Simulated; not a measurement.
# Be2O2, r2SCAN: a self-consistent calculation at fixed positions

Program: an electronic-structure code (development build), plane waves with its own PAW datasets. The cell matches entry 9014346 of the Crystallography Open Database, at 1.031 times its volume per atom.

## Input

Lengths are in Å, energies in eV and positions fractional. Keys for the starting density, mixing and convergence are left out.

```yaml
crystal:
  lattice:
    - [2.726012, 0.0, 0.0]
    - [-1.363006, 2.360799, 0.0]
    - [0.0, 0.0, 4.422558]
  atoms:
    - { symbol: Be, position: [0.33333, 0.66667, 0.0] }
    - { symbol: Be, position: [0.66666, 0.33333, 0.5] }
    - { symbol: O, position: [0.33333, 0.66667, 0.3782] }
    - { symbol: O, position: [0.66666, 0.33333, 0.8782] }
kpoints:
  mp_grid: { grid: [7, 7, 4], shift: [0.0, 0.0, 0.0] }
magnetization:
  spin_polarized: false
scf:
  occupations: { method: gaussian, width: 0.1257 }
  lower_state_search: "off"
hamiltonian:
  pseudopotentials: { kind: paw }
  xc: r2scan
basis:
  ecutwfc: 500
```

## Result

- Free energy: -1330.5240 eV per cell, -332.6310 eV per atom (its zero depends on the PAW datasets)
- Energy extrapolated to zero smearing: -1330.5240 eV per cell
- Valence electrons: 16
- k-points at the start of the run: 24
- Spin: not polarised

Electrons near each atom are the smooth valence density's integral over a sphere (radii in Å: Be 1.31, O 0.95). The spheres may overlap, only waves up to 11 Å⁻¹ are summed, and the values aren't ionic charges.

| Atom | Electrons |
|---|---|
| Be 1 | 4.18 |
| Be 2 | 4.18 |
| O 3 | 5.95 |
| O 4 | 5.95 |

Long-wave Fourier components of the smooth valence density, as its integral over the cell times exp(-iG·r), in electrons:

| h k l | d, Å | Re | Im |
|---|---|---|---|
| 0 1 0 | 2.361 | -4.04 | 0.00 |
| 1 0 0 | 2.361 | -4.04 | 0.00 |
| 1 -1 0 | 2.361 | -4.04 | 0.00 |
| 0 0 2 | 2.211 | 0.63 | 7.08 |
| 0 1 1 | 2.083 | 3.94 | -3.88 |
| 0 1 -1 | 2.083 | -3.94 | -3.88 |
| 1 0 1 | 2.083 | -3.94 | 3.88 |
| 1 0 -1 | 2.083 | 3.94 | 3.88 |
| 1 -1 1 | 2.083 | 3.94 | -3.88 |
| 1 -1 -1 | 2.083 | -3.94 | -3.88 |
| 0 1 2 | 1.614 | -0.09 | -2.11 |
| 0 1 -2 | 1.614 | -0.09 | 2.11 |
| 1 0 2 | 1.614 | -0.09 | -2.11 |
| 1 0 -2 | 1.614 | -0.09 | 2.11 |

This state isn't known to be the ground state.
